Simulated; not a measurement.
# F4CuLa2, r2SCAN: a self-consistent calculation at fixed positions

Program: an electronic-structure code (development build), plane waves with its own PAW datasets. The cell is a known structure type with other elements put in, at an estimated volume. It was generated, and needn't be a real material.

## Input

Lengths are in Å, energies in eV and positions fractional. Keys for the starting density, mixing and convergence are left out.

```yaml
crystal:
  lattice:
    - [-2.778259, 2.801044, 0.0]
    - [2.778259, 0.0, 6.820069]
    - [2.778259, 2.801044, 0.0]
  atoms:
    - { symbol: F, position: [0.0, 0.0, 0.5] }
    - { symbol: F, position: [0.5, 0.0, 0.0] }
    - { symbol: F, position: [0.182, 0.364, 0.818] }
    - { symbol: F, position: [0.818, 0.636, 0.182] }
    - { symbol: Cu, position: [0.0, 0.0, 0.0] }
    - { symbol: La, position: [0.362, 0.724, 0.638] }
    - { symbol: La, position: [0.638, 0.276, 0.362] }
kpoints:
  mp_grid: { grid: [5, 3, 5], shift: [0.5, 0.5, 0.5] }
magnetization:
  spin_polarized: false
scf:
  occupations: { method: fermi_dirac }
  lower_state_search: "off"
hamiltonian:
  pseudopotentials: { kind: paw }
  xc: r2scan
basis:
  ecutwfc: 500
```

## Result

- Free energy: -22404.2508 eV per cell, -3200.6073 eV per atom (its zero depends on the PAW datasets)
- Energy extrapolated to zero smearing: -22404.1428 eV per cell
- Valence electrons: 69
- k-points at the start of the run: 24
- Spin: not polarised

Electrons near each atom are the smooth valence density's integral over a sphere (radii in Å: F 0.96, Cu 1.40, La 1.40). The spheres may overlap, only waves up to 11 Å⁻¹ are summed, and the values aren't ionic charges.

| Atom | Electrons |
|---|---|
| F 1 | 6.79 |
| F 2 | 6.79 |
| F 3 | 6.71 |
| F 4 | 6.71 |
| Cu 5 | 19.01 |
| La 6 | 8.24 |
| La 7 | 8.24 |

Long-wave Fourier components of the smooth valence density, as its integral over the cell times exp(-iG·r), in electrons:

| h k l | d, Å | Re | Im |
|---|---|---|---|
| 0 1 0 | 6.820 | 19.5 | 0.00 |
| 0 0 1 | 3.790 | 13.7 | 0.00 |
| 0 1 1 | 3.790 | 13.7 | 0.00 |
| 1 0 0 | 3.790 | 13.7 | 0.00 |
| 1 -1 0 | 3.790 | 13.7 | 0.00 |
| 0 2 0 | 3.410 | 15.9 | 0.00 |
| 0 1 -1 | 2.980 | 10.9 | 0.00 |
| 0 2 1 | 2.980 | 10.9 | 0.00 |
| 1 1 0 | 2.980 | 10.9 | 0.00 |
| 1 -2 0 | 2.980 | 10.9 | 0.00 |
| 1 0 1 | 2.801 | 21.2 | 0.00 |
| 1 -1 -1 | 2.778 | 21.1 | 0.00 |
| 1 1 1 | 2.591 | -3.82 | 0.00 |
| 1 -1 1 | 2.591 | -3.82 | 0.00 |

This state isn't known to be the ground state.
